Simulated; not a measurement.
# Hg4Pd, a composed functional: a self-consistent calculation at fixed positions

Program: an electronic-structure code (development build), plane waves with its own PAW datasets. The cell is a known structure type with other elements put in, then strained and with its atoms displaced. It was generated, and needn't be a real material.

## Input

Lengths are in Å, energies in eV and positions fractional. Keys for the starting density, mixing and convergence are left out.

```yaml
crystal:
  lattice:
    - [-3.056215, 3.093874, 2.971665]
    - [2.998283, -3.080792, 2.900652]
    - [3.060147, 3.084724, -2.958584]
  atoms:
    - { symbol: Hg, position: [0.5014, 0.454912, 0.497442] }
    - { symbol: Hg, position: [0.475859, 0.997837, 0.985647] }
    - { symbol: Hg, position: [0.986007, 0.970954, 0.491795] }
    - { symbol: Hg, position: [0.949447, 0.447035, 0.976227] }
    - { symbol: Pd, position: [0.928203, 0.961922, 0.980812], spin: 1.0 }
kpoints:
  mp_grid: { grid: [3, 3, 3], shift: [0, 0, 0] }
magnetization:
  spin_polarized: true
scf:
  occupations: { method: gaussian, width: 0.013 }
hamiltonian:
  pseudopotentials: { kind: paw }
  xc: { exchange: pbesol, correlation: pbesol, exx: { coeff: 0.381 } }
basis:
  ecutwfc: 420
```

## Result

The hybrid ran on the mesh above. Its free energy and density were then corrected to a 4×4×4 mesh, by adding the change that a PBEsol run showed between the two meshes.

- Free energy: -61858.6768 eV per cell, -12371.7354 eV per atom (its zero depends on the PAW datasets)
- Valence electrons: 98
- k-points at the start of the run: 14
- Spin: collinear, with every site's spin moment under 0.01 μB

Electrons near each atom are the smooth valence density's integral over a sphere (radii in Å: Hg 1.40, Pd 1.40). The spheres may overlap, only waves up to 11 Å⁻¹ are summed, and the values aren't ionic charges.

| Atom | Electrons |
|---|---|
| Hg 1 | 18.72 |
| Hg 2 | 18.73 |
| Hg 3 | 18.68 |
| Hg 4 | 18.74 |
| Pd 5 | 17.81 |

Long-wave Fourier components of the smooth valence density, as its integral over the cell times exp(-iG·r), in electrons:

| h k l | d, Å | Re | Im |
|---|---|---|---|
| 0 0 1 | 4.328 | 14.2 | 4.44 |
| 1 -1 0 | 4.323 | 13.6 | -4.86 |
| 1 0 0 | 4.266 | 12.4 | 10.3 |
| 1 0 -1 | 4.258 | 13.5 | 5.39 |
| 0 1 -1 | 4.247 | 14.1 | -0.24 |
| 0 1 0 | 4.176 | 15.1 | -2.96 |
| 1 -1 1 | 3.089 | -38.9 | 3.36 |
| 1 -1 -1 | 3.029 | -37.8 | 8.19 |
| 1 1 -1 | 2.936 | -37.2 | -6.42 |
| 2 -1 0 | 2.503 | 8.20 | 8.94 |
| 0 1 -2 | 2.498 | 9.90 | -3.90 |
| 1 0 1 | 2.488 | 7.43 | 6.14 |
| 2 -1 -1 | 2.485 | 7.69 | 2.84 |
| 1 0 -2 | 2.484 | 9.47 | 2.80 |

This state isn't known to be the ground state.
